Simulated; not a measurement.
# ZrCo3B2SbCdAg, a composed functional: a self-consistent calculation at fixed positions

Program: an electronic-structure code (development build), plane waves with its own PAW datasets. The cell is a stack of two films. It was generated, and needn't be a real material.

## Input

Lengths are in Å, energies in eV and positions fractional. Keys for the starting density, mixing and convergence are left out.

```yaml
crystal:
  lattice:
    - [4.638276, 0.037001, -0.041884]
    - [2.287094, -4.026579, 0.064163]
    - [-0.062881, -0.147536, 6.976517]
  atoms:
    - { symbol: Zr, position: [0.705489, 0.379757, 0.119892], spin: 0.0 }
    - { symbol: Co, position: [0.157321, 0.972962, 0.321748], spin: 3.0 }
    - { symbol: Co, position: [0.73006, 0.921964, 0.322186], spin: 3.0 }
    - { symbol: Co, position: [0.194385, 0.413078, 0.363074], spin: 3.0 }
    - { symbol: B, position: [0.026328, 0.796246, 0.127468], spin: 0.0 }
    - { symbol: B, position: [0.442107, 0.064129, 0.076312], spin: 0.0 }
    - { symbol: Sb, position: [0.608037, 0.893947, 0.59222], spin: 0.0 }
    - { symbol: Cd, position: [0.280391, 0.566352, 0.814851], spin: 0.0 }
    - { symbol: Ag, position: [0.915773, 0.293621, 0.711553], spin: 0.0 }
kpoints:
  mp_grid: { grid: [5, 5, 3], shift: [0.0, 0.0, 0.0] }
magnetization:
  spin_polarized: true
scf:
  occupations: { method: fermi_dirac }
hamiltonian:
  pseudopotentials: { kind: paw }
  xc: { exchange: r2scan, correlation: pbesol }
basis:
  ecutwfc: 500
```

## Result

- Free energy: -42314.5137 eV per cell, -4701.6126 eV per atom (its zero depends on the PAW datasets)
- Energy extrapolated to zero smearing: -42314.4254 eV per cell
- Valence electrons: 123
- k-points at the start of the run: 38
- Spin: collinear
- Total spin moment of the cell: about 2.7 μB

Electrons near each atom are the smooth valence density's integral over a sphere (radii in Å: Zr 1.40, Co 1.39, B 1.15, Sb 1.40, Cd 1.40, Ag 1.40). The spheres may overlap, only waves up to 11 Å⁻¹ are summed, and the values aren't ionic charges. The spin moments are the program's own, from other spheres that don't overlap.

| Atom | Electrons | Spin moment, μB |
|---|---|---|
| Zr 1 | 10.27 | -0.08 |
| Co 2 | 17.69 | 1.01 |
| Co 3 | 18.48 | 0.29 |
| Co 4 | 16.99 | 1.63 |
| B 5 | 3.19 | -0.03 |
| B 6 | 2.60 | -0.04 |
| Sb 7 | 13.77 | 0.00 |
| Cd 8 | 18.92 | 0.00 |
| Ag 9 | 18.28 | -0.01 |

Long-wave Fourier components of the smooth valence density, as its integral over the cell times exp(-iG·r), in electrons:

| h k l | d, Å | Re | Im |
|---|---|---|---|
| 0 0 1 | 6.971 | -20.8 | -9.90 |
| 1 0 0 | 4.049 | 10.3 | -5.60 |
| 0 1 0 | 4.042 | 1.34 | -3.83 |
| 1 1 0 | 3.996 | -2.01 | 6.72 |
| 0 1 1 | 3.562 | -12.4 | -25.4 |
| 1 0 -1 | 3.558 | -4.18 | 1.71 |
| 0 0 2 | 3.486 | -36.0 | 19.9 |
| 1 1 1 | 3.475 | 28.6 | 8.98 |
| 1 1 -1 | 3.458 | 12.3 | -7.99 |
| 1 0 1 | 3.447 | -5.23 | -4.41 |
| 0 1 -1 | 3.435 | -20.5 | 21.6 |
| 0 1 2 | 2.696 | -5.79 | 1.57 |
| 1 0 -2 | 2.691 | -44.4 | -2.66 |
| 1 1 2 | 2.634 | -32.2 | 0.02 |

This state isn't known to be the ground state.
